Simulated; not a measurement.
# CeSb, a composed functional: a self-consistent calculation at fixed positions

Program: an electronic-structure code (development build), plane waves with its own PAW datasets. The cell is a known structure type with other elements put in, then strained and with its atoms displaced. It was generated, and needn't be a real material.

## Input

Lengths are in Å, energies in eV and positions fractional. Keys for the starting density, mixing and convergence are left out.

```yaml
crystal:
  lattice:
    - [-0.026102, 3.186087, 3.046837]
    - [3.050589, -0.015274, 3.03601]
    - [3.081799, 3.20647, -0.046485]
  atoms:
    - { symbol: Ce, position: [0.962371, 0.039155, 0.938595] }
    - { symbol: Sb, position: [0.531163, 0.438731, 0.496746] }
kpoints:
  mp_grid: { grid: [5, 5, 5], shift: [0.0, 0.0, 0.5] }
magnetization:
  spin_polarized: false
scf:
  occupations: { method: fermi_dirac }
  lower_state_search: "off"
hamiltonian:
  pseudopotentials: { kind: paw }
  xc: { exchange: rpw86, correlation: pbe }
basis:
  ecutwfc: 420
```

## Result

- Free energy: -13169.6657 eV per cell, -6584.8328 eV per atom (its zero depends on the PAW datasets)
- Energy extrapolated to zero smearing: -13169.5420 eV per cell
- Valence electrons: 27
- k-points at the start of the run: 63
- Spin: not polarised

Electrons near each atom are the smooth valence density's integral over a sphere (radii in Å: Ce 1.40, Sb 1.40). The spheres may overlap, only waves up to 11 Å⁻¹ are summed, and the values aren't ionic charges.

| Atom | Electrons |
|---|---|
| Ce 1 | 9.40 |
| Sb 2 | 13.42 |

Long-wave Fourier components of the smooth valence density, as its integral over the cell times exp(-iG·r), in electrons:

| h k l | d, Å | Re | Im |
|---|---|---|---|
| 0 0 1 | 3.634 | -4.76 | 2.07 |
| 1 0 0 | 3.603 | -4.29 | 3.41 |
| 0 1 0 | 3.584 | -3.76 | -5.32 |
| 1 1 1 | 3.561 | -4.52 | 0.04 |
| 1 0 1 | 3.204 | 13.4 | 1.28 |
| 0 1 1 | 3.079 | 13.1 | 4.27 |
| 1 1 0 | 3.064 | 13.6 | 1.67 |
| 0 1 -1 | 2.227 | 8.01 | 0.98 |
| 1 1 2 | 2.221 | 8.03 | 3.08 |
| 1 -1 0 | 2.218 | 7.50 | -2.54 |
| 2 1 1 | 2.202 | 8.30 | 1.37 |
| 1 0 -1 | 2.192 | 8.49 | -1.72 |
| 1 2 1 | 2.152 | 7.30 | 3.82 |
| 1 0 2 | 1.927 | -4.73 | 1.97 |

This state isn't known to be the ground state.
